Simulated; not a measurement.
# GeClBa2, PBEsol: a self-consistent calculation at fixed positions

Program: an electronic-structure code (development build), plane waves with its own PAW datasets. The cell is a known structure type with other elements put in, then strained and with its atoms displaced. It was generated, and needn't be a real material.

## Input

Lengths are in Å, energies in eV and positions fractional. Keys for the starting density, mixing and convergence are left out.

```yaml
crystal:
  lattice:
    - [2.338529, 4.05719, -0.019574]
    - [-2.305543, 4.038146, -0.029269]
    - [-2.30069, 1.293602, 7.691024]
  atoms:
    - { symbol: Ge, position: [0.491225, 0.987938, 0.513244] }
    - { symbol: Cl, position: [0.012258, 0.983748, 0.995747] }
    - { symbol: Ba, position: [0.261578, 0.476965, 0.748] }
    - { symbol: Ba, position: [0.77173, 0.473549, 0.272632] }
kpoints:
  mp_grid: { grid: [5, 5, 3], shift: [0.0, 0.0, 0.5] }
magnetization:
  spin_polarized: false
scf:
  occupations: { method: fermi_dirac, width: 0.0184 }
  lower_state_search: "off"
hamiltonian:
  pseudopotentials: { kind: paw }
  xc: pbesol
basis:
  ecutwfc: 420
```

## Result

- Free energy: -17044.2179 eV per cell, -4261.0545 eV per atom (its zero depends on the PAW datasets)
- Energy extrapolated to zero smearing: -17044.2154 eV per cell
- Valence electrons: 41
- k-points at the start of the run: 38
- Spin: not polarised

Electrons near each atom are the smooth valence density's integral over a sphere (radii in Å: Ge 1.40, Cl 1.28, Ba 1.40). The spheres may overlap, only waves up to 11 Å⁻¹ are summed, and the values aren't ionic charges.

| Atom | Electrons |
|---|---|
| Ge 1 | 12.85 |
| Cl 2 | 6.19 |
| Ba 3 | 7.37 |
| Ba 4 | 7.36 |

Long-wave Fourier components of the smooth valence density, as its integral over the cell times exp(-iG·r), in electrons:

| h k l | d, Å | Re | Im |
|---|---|---|---|
| 0 0 1 | 7.704 | -8.24 | 1.37 |
| 1 1 0 | 3.995 | -6.56 | -1.36 |
| 1 0 0 | 3.980 | -6.10 | -1.05 |
| 0 1 1 | 3.948 | -5.79 | 0.76 |
| 0 0 2 | 3.852 | 5.70 | -0.28 |
| 1 0 -1 | 3.818 | 5.75 | 1.42 |
| 1 1 1 | 3.805 | 5.91 | 0.90 |
| 0 1 0 | 3.803 | 5.93 | -0.21 |
| 1 1 -1 | 3.334 | 22.2 | 3.12 |
| 1 0 1 | 3.309 | 22.1 | -1.82 |
| 0 1 2 | 3.282 | 21.9 | -0.11 |
| 1 0 -2 | 3.046 | -5.07 | -2.57 |
| 0 1 -1 | 3.045 | -5.43 | -1.14 |
| 1 1 2 | 3.027 | -4.94 | 0.53 |

This state isn't known to be the ground state.
